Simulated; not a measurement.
# Au7Sn2Cs4, a composed functional: a self-consistent calculation at fixed positions

Program: an electronic-structure code (development build), plane waves with its own PAW datasets. The cell is a slab in vacuum. It was generated, and needn't be a real material.

## Input

Lengths are in Å, energies in eV and positions fractional. Keys for the starting density, mixing and convergence are left out.

```yaml
crystal:
  lattice:
    - [6.916558, 0.0, 0.0]
    - [0.024686, 10.53344, 0.0]
    - [0.0, 0.0, 18.189937]
  atoms:
    - { symbol: Au, position: [0.054836, 0.317174, 0.13733] }
    - { symbol: Au, position: [0.269022, 0.248743, 0.025284] }
    - { symbol: Au, position: [0.472223, 0.33209, 0.146196] }
    - { symbol: Au, position: [0.502387, 0.870872, 0.155238] }
    - { symbol: Au, position: [0.02819, 0.886071, 0.158502] }
    - { symbol: Au, position: [0.218303, 0.970411, 0.290427] }
    - { symbol: Au, position: [0.28764, 0.072925, 0.145061] }
    - { symbol: Sn, position: [0.730683, 0.753737, 0.103214] }
    - { symbol: Sn, position: [0.761153, 0.494002, 0.17596] }
    - { symbol: Cs, position: [0.228113, 0.583991, 0.266929] }
    - { symbol: Cs, position: [0.23287, 0.553789, 0.03492] }
    - { symbol: Cs, position: [0.753249, 0.08518, 0.053254] }
    - { symbol: Cs, position: [0.715241, 0.144411, 0.252966] }
kpoints:
  mp_grid: { grid: [3, 2, 1], shift: [0.0, 0.0, 0.0] }
magnetization:
  spin_polarized: false
scf:
  occupations: { method: fermi_dirac }
  lower_state_search: "off"
hamiltonian:
  pseudopotentials: { kind: paw }
  xc: { exchange: r2scan, correlation: pbesol }
basis:
  ecutwfc: 500
```

## Result

- Free energy: -127120.2290 eV per cell, -9778.4792 eV per atom (its zero depends on the PAW datasets)
- Energy extrapolated to zero smearing: -127120.1381 eV per cell
- Valence electrons: 197
- k-points at the start of the run: 4
- Spin: not polarised

Electrons near each atom are the smooth valence density's integral over a sphere (radii in Å: Au 1.40, Sn 1.40, Cs 1.40). The spheres may overlap, only waves up to 11 Å⁻¹ are summed, and the values aren't ionic charges.

| Atom | Electrons |
|---|---|
| Au 1 | 17.85 |
| Au 2 | 17.87 |
| Au 3 | 17.87 |
| Au 4 | 18.13 |
| Au 5 | 17.84 |
| Au 6 | 17.74 |
| Au 7 | 17.89 |
| Sn 8 | 12.57 |
| Sn 9 | 12.17 |
| Cs 10 | 6.68 |
| Cs 11 | 6.70 |
| Cs 12 | 6.71 |
| Cs 13 | 6.70 |

Long-wave Fourier components of the smooth valence density, as its integral over the cell times exp(-iG·r), in electrons:

| h k l | d, Å | Re | Im |
|---|---|---|---|
| 0 0 1 | 18.190 | 102 | -139 |
| 0 1 0 | 10.533 | 28.9 | -21.2 |
| 0 1 1 | 9.115 | -1.79 | -47.7 |
| 0 1 -1 | 9.115 | 9.27 | 4.87 |
| 0 0 2 | 9.095 | -31.2 | -112 |
| 1 0 0 | 6.917 | -3.94 | -37.9 |
| 0 1 2 | 6.884 | -29.8 | -21.9 |
| 0 1 -2 | 6.884 | -4.48 | -8.55 |
| 1 0 1 | 6.465 | -27.5 | -12.3 |
| 1 0 -1 | 6.465 | 16.5 | -15.9 |
| 0 0 3 | 6.063 | -56.7 | -29.3 |
| 1 1 0 | 5.788 | -25.2 | -16.8 |
| 1 -1 0 | 5.775 | 23.9 | -23.2 |
| 1 1 1 | 5.515 | -53.6 | 8.21 |

This state isn't known to be the ground state.
